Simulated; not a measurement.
# Cu2CaS2Se, r2SCAN: a self-consistent calculation at fixed positions

Program: an electronic-structure code (development build), plane waves with its own PAW datasets. The cell is a crystal's, with a point defect. It was generated, and needn't be a real material.

## Input

Lengths are in Å, energies in eV and positions fractional. Keys for the starting density, mixing and convergence are left out.

```yaml
crystal:
  lattice:
    - [2.104935, 3.671807, -0.084479]
    - [-2.015835, 3.620364, -0.070831]
    - [-0.022597, -0.148453, 7.296786]
  atoms:
    - { symbol: Cu, position: [0.335739, 0.340371, 0.379527] }
    - { symbol: Cu, position: [0.630233, 0.681585, 0.637051] }
    - { symbol: Ca, position: [0.020095, 0.976815, 0.984706] }
    - { symbol: S, position: [0.349811, 0.351998, 0.734427] }
    - { symbol: S, position: [0.660343, 0.67967, 0.24634] }
    - { symbol: Se, position: [0.009822, 0.99846, 0.575447] }
kpoints:
  mp_grid: { grid: [5, 5, 3], shift: [0.0, 0.0, 0.0] }
magnetization:
  spin_polarized: false
scf:
  occupations: { method: fermi_dirac }
  lower_state_search: "off"
hamiltonian:
  pseudopotentials: { kind: paw }
  xc: r2scan
total_charge: -1
basis:
  ecutwfc: 500
```

## Result

- Free energy: -22365.1065 eV per cell, -3727.5178 eV per atom (its zero depends on the PAW datasets)
- Energy extrapolated to zero smearing: -22365.0672 eV per cell
- Valence electrons: 77
- k-points at the start of the run: 38
- Spin: not polarised

Electrons near each atom are the smooth valence density's integral over a sphere (radii in Å: Cu 1.40, Ca 1.40, S 1.32, Se 1.40). The spheres may overlap, only waves up to 11 Å⁻¹ are summed, and the values aren't ionic charges.

| Atom | Electrons |
|---|---|
| Cu 1 | 18.38 |
| Cu 2 | 18.88 |
| Ca 3 | 8.45 |
| S 4 | 5.57 |
| S 5 | 5.39 |
| Se 6 | 15.44 |

Long-wave Fourier components of the smooth valence density, as its integral over the cell times exp(-iG·r), in electrons:

| h k l | d, Å | Re | Im |
|---|---|---|---|
| 0 0 1 | 7.292 | -29.8 | 8.89 |
| 0 0 2 | 3.646 | 4.99 | -9.26 |
| 1 1 0 | 3.643 | 2.72 | -0.67 |
| 1 0 0 | 3.624 | -4.19 | -3.40 |
| 0 1 0 | 3.549 | -0.05 | 2.49 |
| 1 1 -1 | 3.314 | -10.3 | -7.37 |
| 1 0 -1 | 3.279 | 20.0 | -0.77 |
| 1 0 1 | 3.213 | -3.82 | 5.58 |
| 0 1 -1 | 3.211 | 19.8 | -4.72 |
| 1 1 1 | 3.206 | 19.0 | 6.43 |
| 0 1 1 | 3.172 | -8.46 | 7.44 |
| 1 1 -2 | 2.632 | 37.8 | 10.1 |
| 1 0 -2 | 2.604 | -7.19 | 1.35 |
| 0 1 -2 | 2.563 | -10.5 | 6.52 |

This state isn't known to be the ground state.
